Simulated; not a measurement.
# Sr2H2C2, a composed functional: a self-consistent calculation at fixed positions

Program: an electronic-structure code (development build), plane waves with its own PAW datasets. The cell is a known structure type with other elements put in, at an estimated volume, with no exact symmetry. It was generated, and needn't be a real material.

## Input

Lengths are in Å, energies in eV and positions fractional. Keys for the starting density, mixing and convergence are left out.

```yaml
crystal:
  lattice:
    - [3.68772436, 0.00111346, 0.00140375]
    - [0.00111346, 3.61231247, 0.0233025]
    - [0.00271413, 0.04504901, 7.09859471]
  atoms:
    - { symbol: Sr, position: [0.995748, 0.503035, 0.198641] }
    - { symbol: Sr, position: [0.490021, 0.000734, 0.800906] }
    - { symbol: H, position: [0.009237, 0.991153, 0.993105] }
    - { symbol: H, position: [0.499374, 0.496883, 0.005419] }
    - { symbol: C, position: [0.00163, 0.501881, 0.700387] }
    - { symbol: C, position: [0.502867, 0.009498, 0.298554] }
kpoints:
  mp_grid: { grid: [5, 5, 3], shift: [0.5, 0.5, 0.0] }
magnetization:
  spin_polarized: false
scf:
  occupations: { method: fermi_dirac, width: 0.0503 }
  lower_state_search: "off"
hamiltonian:
  pseudopotentials: { kind: paw }
  xc: { exchange: { rpbe: 0.23, b88: 0.77 }, correlation: pbe }
basis:
  ecutwfc: 420
```

## Result

- Free energy: -7638.8150 eV per cell, -1273.1358 eV per atom (its zero depends on the PAW datasets)
- Energy extrapolated to zero smearing: -7638.7820 eV per cell
- Valence electrons: 30
- k-points at the start of the run: 38
- Spin: not polarised

Electrons near each atom are the smooth valence density's integral over a sphere (radii in Å: Sr 1.40, H 0.66, C 1.06). The spheres may overlap, only waves up to 11 Å⁻¹ are summed, and the values aren't ionic charges.

| Atom | Electrons |
|---|---|
| Sr 1 | 8.22 |
| Sr 2 | 8.22 |
| H 3 | 0.66 |
| H 4 | 0.66 |
| C 5 | 3.18 |
| C 6 | 3.18 |

Long-wave Fourier components of the smooth valence density, as its integral over the cell times exp(-iG·r), in electrons:

| h k l | d, Å | Re | Im |
|---|---|---|---|
| 0 0 1 | 7.098 | 5.09 | 0.01 |
| 1 0 0 | 3.688 | 0.01 | -0.24 |
| 0 1 0 | 3.612 | 0.00 | -0.02 |
| 0 0 2 | 3.549 | -11.7 | -0.04 |
| 1 0 1 | 3.273 | 0.51 | -5.11 |
| 1 0 -1 | 3.271 | -0.51 | 4.88 |
| 0 1 1 | 3.236 | -0.06 | 5.15 |
| 0 1 -1 | 3.203 | 0.06 | -4.91 |
| 1 1 0 | 2.581 | -9.74 | -0.04 |
| 1 -1 0 | 2.580 | -9.73 | -0.58 |
| 1 0 2 | 2.558 | 0.19 | -6.41 |
| 1 0 -2 | 2.556 | -0.15 | 6.51 |
| 0 1 2 | 2.548 | 0.10 | 6.69 |
| 0 1 -2 | 2.515 | -0.15 | -6.46 |

This state isn't known to be the ground state.
